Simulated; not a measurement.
# Er2Sb2, PBE: a self-consistent calculation at fixed positions

Program: an electronic-structure code (development build), plane waves with its own PAW datasets. The cell is strained, with displaced atoms. It was generated, and needn't be a real material.

## Input

Lengths are in Å, energies in eV and positions fractional. Keys for the starting density, mixing and convergence are left out.

```yaml
crystal:
  lattice:
    - [-6.438685, 3.090689, 3.262418]
    - [3.124823, 0.011697, 3.061681]
    - [3.167715, 3.01863, -0.031196]
  atoms:
    - { symbol: Er, position: [0.016102, 0.974216, 0.036902] }
    - { symbol: Er, position: [0.52048, 0.460348, 0.596835] }
    - { symbol: Sb, position: [0.259766, 0.729095, 0.761777] }
    - { symbol: Sb, position: [0.789485, 0.265711, 0.250257] }
kpoints:
  mp_grid: { grid: [3, 5, 5], shift: [0.0, 0.0, 0.5] }
magnetization:
  spin_polarized: false
scf:
  occupations: { method: fermi_dirac }
  lower_state_search: "off"
hamiltonian:
  pseudopotentials: { kind: paw }
  xc: pbe
basis:
  ecutwfc: 420
```

## Result

- Free energy: -37144.5275 eV per cell, -9286.1319 eV per atom (its zero depends on the PAW datasets)
- Energy extrapolated to zero smearing: -37143.9676 eV per cell
- Valence electrons: 74
- k-points at the start of the run: 38
- Spin: not polarised

Electrons near each atom are the smooth valence density's integral over a sphere (radii in Å: Er 1.40, Sb 1.40). The spheres may overlap, only waves up to 11 Å⁻¹ are summed, and the values aren't ionic charges.

| Atom | Electrons |
|---|---|
| Er 1 | 20.01 |
| Er 2 | 19.94 |
| Sb 3 | 13.25 |
| Sb 4 | 13.29 |

Long-wave Fourier components of the smooth valence density, as its integral over the cell times exp(-iG·r), in electrons:

| h k l | d, Å | Re | Im |
|---|---|---|---|
| 1 0 0 | 7.334 | 2.59 | 0.16 |
| 1 -1 -1 | 3.771 | 0.14 | -4.27 |
| 0 1 0 | 3.707 | -2.11 | -1.44 |
| 0 0 1 | 3.668 | 3.27 | 5.54 |
| 2 0 0 | 3.667 | 12.2 | -1.19 |
| 1 0 -1 | 3.601 | 10.1 | 12.0 |
| 0 1 1 | 3.558 | 10.7 | -6.33 |
| 1 -1 0 | 3.538 | 10.3 | -6.62 |
| 2 -1 -1 | 3.181 | 47.7 | -5.74 |
| 1 1 0 | 3.118 | 47.4 | 0.20 |
| 1 0 1 | 3.033 | 42.2 | -18.0 |
| 2 0 -1 | 2.922 | -2.85 | -3.49 |
| 2 -1 0 | 2.838 | -0.30 | 2.19 |
| 1 1 1 | 2.830 | -1.42 | 4.70 |

This state isn't known to be the ground state.
